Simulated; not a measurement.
# RbAg2Sn2, a composed functional: a self-consistent calculation at fixed positions

Program: an electronic-structure code (development build), plane waves with its own PAW datasets. The cell is a known structure type with other elements put in, then strained and with its atoms displaced. It was generated, and needn't be a real material.

## Input

Lengths are in Å, energies in eV and positions fractional. Keys for the starting density, mixing and convergence are left out.

```yaml
crystal:
  lattice:
    - [0.016751, 4.942526, -0.018466]
    - [5.006788, 0.016751, -0.000814]
    - [2.51273, 2.501426, -5.885241]
  atoms:
    - { symbol: Rb, position: [0.002755, 0.992638, 0.014687] }
    - { symbol: Ag, position: [0.75223, 0.233465, 0.515195] }
    - { symbol: Ag, position: [0.260673, 0.738508, 0.509951] }
    - { symbol: Sn, position: [0.374191, 0.381783, 0.249771] }
    - { symbol: Sn, position: [0.632343, 0.627199, 0.746835] }
kpoints:
  mp_grid: { grid: [4, 4, 3], shift: [0.0, 0.0, 0.0] }
magnetization:
  spin_polarized: false
scf:
  occupations: { method: fermi_dirac, width: 0.0559 }
  lower_state_search: "off"
hamiltonian:
  pseudopotentials: { kind: paw }
  xc:
    exchange: { pbe: { weight: 1.0, kappa: 0.616, mu: 0.2296 } }
    correlation: { pbe: { weight: 1.0, beta: 0.0787 } }
basis:
  ecutwfc: 420
```

## Result

- Free energy: -30490.2272 eV per cell, -6098.0454 eV per atom (its zero depends on the PAW datasets)
- Energy extrapolated to zero smearing: -30490.2051 eV per cell
- Valence electrons: 75
- k-points at the start of the run: 26
- Spin: not polarised

Electrons near each atom are the smooth valence density's integral over a sphere (radii in Å: Rb 1.40, Ag 1.40, Sn 1.40). The spheres may overlap, only waves up to 11 Å⁻¹ are summed, and the values aren't ionic charges.

| Atom | Electrons |
|---|---|
| Rb 1 | 7.48 |
| Ag 2 | 17.99 |
| Ag 3 | 18.00 |
| Sn 4 | 12.18 |
| Sn 5 | 12.22 |

Long-wave Fourier components of the smooth valence density, as its integral over the cell times exp(-iG·r), in electrons:

| h k l | d, Å | Re | Im |
|---|---|---|---|
| 0 0 1 | 5.875 | -26.9 | 2.02 |
| 0 1 1 | 4.606 | -8.69 | -0.03 |
| 0 1 0 | 4.606 | -8.79 | 0.77 |
| 1 0 1 | 4.568 | -9.01 | -0.56 |
| 1 0 0 | 4.544 | -9.46 | 0.23 |
| 1 1 1 | 3.529 | -4.57 | -0.14 |
| 1 -1 0 | 3.506 | -4.37 | 3.41 |
| 0 1 2 | 3.086 | 15.9 | -0.66 |
| 0 1 -1 | 3.085 | 15.1 | 0.00 |
| 1 0 2 | 3.081 | 16.0 | -0.88 |
| 1 0 -1 | 3.059 | 17.4 | -0.01 |
| 1 1 2 | 3.033 | 29.3 | -3.45 |
| 1 1 0 | 3.018 | 29.3 | 1.33 |
| 1 -1 1 | 3.017 | 29.4 | -5.87 |

This state isn't known to be the ground state.
